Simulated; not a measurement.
# SiNi2Ce, PBE: a self-consistent calculation at fixed positions

Program: an electronic-structure code (development build), plane waves with its own PAW datasets. The cell is a known structure type with other elements put in, then strained and with its atoms displaced. It was generated, and needn't be a real material.

## Input

Lengths are in Å, energies in eV and positions fractional. Keys for the starting density, mixing and convergence are left out.

```yaml
crystal:
  lattice:
    - [-0.000173, 3.220296, 3.213124]
    - [3.203004, 0.011604, 3.201348]
    - [3.210401, 3.215917, 0.004207]
  atoms:
    - { symbol: Si, position: [0.996986, 0.991539, 0.998892] }
    - { symbol: Ni, position: [0.27007, 0.244789, 0.228434] }
    - { symbol: Ni, position: [0.71849, 0.759977, 0.765477] }
    - { symbol: Ce, position: [0.509329, 0.499002, 0.49198] }
kpoints:
  mp_grid: { grid: [5, 5, 5], shift: [0.5, 0.0, 0.5] }
magnetization:
  spin_polarized: false
scf:
  occupations: { method: fermi_dirac, width: 0.0103 }
  lower_state_search: "off"
hamiltonian:
  pseudopotentials: { kind: paw }
  xc: pbe
basis:
  ecutwfc: 420
```

## Result

- Free energy: -18892.2814 eV per cell, -4723.0704 eV per atom (its zero depends on the PAW datasets)
- Energy extrapolated to zero smearing: -18892.2803 eV per cell
- Valence electrons: 52
- k-points at the start of the run: 63
- Spin: not polarised

Electrons near each atom are the smooth valence density's integral over a sphere (radii in Å: Si 1.40, Ni 1.38, Ce 1.40). The spheres may overlap, only waves up to 11 Å⁻¹ are summed, and the values aren't ionic charges.

| Atom | Electrons |
|---|---|
| Si 1 | 3.16 |
| Ni 2 | 17.58 |
| Ni 3 | 17.59 |
| Ce 4 | 9.55 |

Long-wave Fourier components of the smooth valence density, as its integral over the cell times exp(-iG·r), in electrons:

| h k l | d, Å | Re | Im |
|---|---|---|---|
| 1 0 0 | 3.711 | -9.31 | 0.23 |
| 1 1 1 | 3.710 | -4.58 | 0.15 |
| 0 0 1 | 3.704 | -1.03 | -0.24 |
| 0 1 0 | 3.692 | -3.07 | 0.03 |
| 1 0 1 | 3.212 | -21.7 | -1.57 |
| 0 1 1 | 3.207 | -21.4 | 0.26 |
| 1 1 0 | 3.205 | -21.6 | -0.77 |
| 2 1 1 | 2.275 | 25.4 | 1.62 |
| 1 1 2 | 2.272 | 25.5 | 1.49 |
| 1 0 -1 | 2.270 | 24.7 | 0.13 |
| 1 -1 0 | 2.267 | 25.1 | 1.00 |
| 1 2 1 | 2.264 | 25.5 | 0.62 |
| 0 1 -1 | 2.263 | 25.5 | -0.87 |
| 2 1 2 | 1.940 | -2.19 | -0.07 |

This state isn't known to be the ground state.
